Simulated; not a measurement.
# YBi, PBE: a self-consistent calculation at fixed positions

Program: an electronic-structure code (development build), plane waves with its own PAW datasets. The cell is a known structure type with other elements put in, then strained and with its atoms displaced. It was generated, and needn't be a real material.

## Input

Lengths are in Å, energies in eV and positions fractional. Keys for the starting density, mixing and convergence are left out.

```yaml
crystal:
  lattice:
    - [0.003967, 2.986023, 2.99154]
    - [3.004747, 0.004669, 2.990838]
    - [3.015192, 2.995765, -0.005775]
  atoms:
    - { symbol: "Y", position: [0.508637, 0.504625, 0.532616] }
    - { symbol: Bi, position: [0.939965, 0.017752, 0.025007] }
kpoints:
  mp_grid: { grid: [5, 5, 5], shift: [0.5, 0.0, 0.5] }
magnetization:
  spin_polarized: false
scf:
  occupations: { method: fermi_dirac }
  lower_state_search: "off"
hamiltonian:
  pseudopotentials: { kind: paw }
  xc: pbe
basis:
  ecutwfc: 420
```

## Result

- Free energy: -16246.4309 eV per cell, -8123.2155 eV per atom (its zero depends on the PAW datasets)
- Energy extrapolated to zero smearing: -16246.4266 eV per cell
- Valence electrons: 26
- k-points at the start of the run: 63
- Spin: not polarised

Electrons near each atom are the smooth valence density's integral over a sphere (radii in Å: Y 1.40, Bi 1.40). The spheres may overlap, only waves up to 11 Å⁻¹ are summed, and the values aren't ionic charges.

| Atom | Electrons |
|---|---|
| Y 1 | 9.02 |
| Bi 2 | 13.24 |

Long-wave Fourier components of the smooth valence density, as the integral over the cell of the density times exp(-iG·r), in electrons:

| h k l | d, Å | Re | Im |
|---|---|---|---|
| 0 0 1 | 3.470 | 3.10 | -0.20 |
| 1 1 1 | 3.462 | 3.27 | 2.74 |
| 1 0 0 | 3.455 | 2.43 | 3.72 |
| 0 1 0 | 3.454 | 3.01 | -0.84 |
| 0 1 1 | 3.008 | 12.8 | -3.33 |
| 1 1 0 | 2.994 | 12.8 | 1.65 |
| 1 0 1 | 2.989 | 12.7 | 0.40 |
| 1 1 2 | 2.125 | 7.62 | -1.74 |
| 1 0 -1 | 2.124 | 7.30 | 2.93 |
| 1 2 1 | 2.120 | 7.81 | -1.01 |
| 0 1 -1 | 2.117 | 7.88 | 0.77 |
| 1 -1 0 | 2.115 | 7.38 | 2.16 |
| 2 1 1 | 2.113 | 7.20 | 1.16 |
| 0 1 2 | 1.816 | 1.09 | -0.45 |

This state isn't known to be the ground state.
